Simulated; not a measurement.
# F6CrHg, r2SCAN: a self-consistent calculation at fixed positions

Program: an electronic-structure code (development build), plane waves with its own PAW datasets. The cell is strained, with displaced atoms. It was generated, and needn't be a real material.

## Input

Lengths are in Å, energies in eV and positions fractional. Keys for the starting density, mixing and convergence are left out.

```yaml
crystal:
  lattice:
    - [5.201219, 0.025556, 0.016068]
    - [-2.578477, 4.548311, -0.006898]
    - [0.000144, -3.039507, 4.862817]
  atoms:
    - { symbol: F, position: [0.198041, 0.84259, 0.780432] }
    - { symbol: F, position: [0.905629, 0.127338, 0.768997] }
    - { symbol: F, position: [0.636286, 0.568164, 0.789633] }
    - { symbol: F, position: [0.759985, 0.184093, 0.221391] }
    - { symbol: F, position: [0.069138, 0.806784, 0.218498] }
    - { symbol: F, position: [0.395763, 0.476295, 0.186815] }
    - { symbol: Cr, position: [0.06457, 0.024529, 0.998373] }
    - { symbol: Hg, position: [0.467654, 0.975765, 0.507546] }
kpoints:
  mp_grid: { grid: [4, 5, 4], shift: [0.0, 0.5, 0.0] }
magnetization:
  spin_polarized: false
scf:
  occupations: { method: gaussian, width: 0.011 }
  lower_state_search: "off"
hamiltonian:
  pseudopotentials: { kind: paw }
  xc: r2scan
basis:
  ecutwfc: 500
```

## Result

- Free energy: -22065.8418 eV per cell, -2758.2302 eV per atom (its zero depends on the PAW datasets)
- Energy extrapolated to zero smearing: -22065.8417 eV per cell
- Valence electrons: 76
- k-points at the start of the run: 42
- Spin: not polarised

Electrons near each atom are the smooth valence density's integral over a sphere (radii in Å: F 0.96, Cr 1.40, Hg 1.40). The spheres may overlap, only waves up to 11 Å⁻¹ are summed, and the values aren't ionic charges.

| Atom | Electrons |
|---|---|
| F 1 | 6.85 |
| F 2 | 6.68 |
| F 3 | 6.66 |
| F 4 | 6.63 |
| F 5 | 6.66 |
| F 6 | 6.71 |
| Cr 7 | 14.76 |
| Hg 8 | 18.33 |

Long-wave Fourier components of the smooth valence density, as its integral over the cell times exp(-iG·r), in electrons:

| h k l | d, Å | Re | Im |
|---|---|---|---|
| 0 0 1 | 4.864 | 3.65 | 1.15 |
| 0 1 -1 | 4.353 | -2.33 | -7.14 |
| 1 0 0 | 4.340 | -0.98 | -5.04 |
| 1 -1 0 | 4.293 | -2.48 | -5.12 |
| 0 1 0 | 3.868 | 25.2 | 3.00 |
| 1 0 -1 | 3.843 | 25.0 | -2.61 |
| 1 -1 1 | 3.838 | 27.0 | 1.07 |
| 1 0 1 | 2.851 | 17.4 | -0.41 |
| 0 1 -2 | 2.848 | 20.3 | -2.28 |
| 1 -1 -1 | 2.826 | 21.2 | -4.71 |
| 1 1 -1 | 2.636 | 6.46 | 1.14 |
| 1 -2 1 | 2.614 | 2.67 | -3.04 |
| 2 -1 0 | 2.600 | 2.09 | -4.57 |
| 0 1 1 | 2.459 | -6.90 | 0.96 |

This state isn't known to be the ground state.
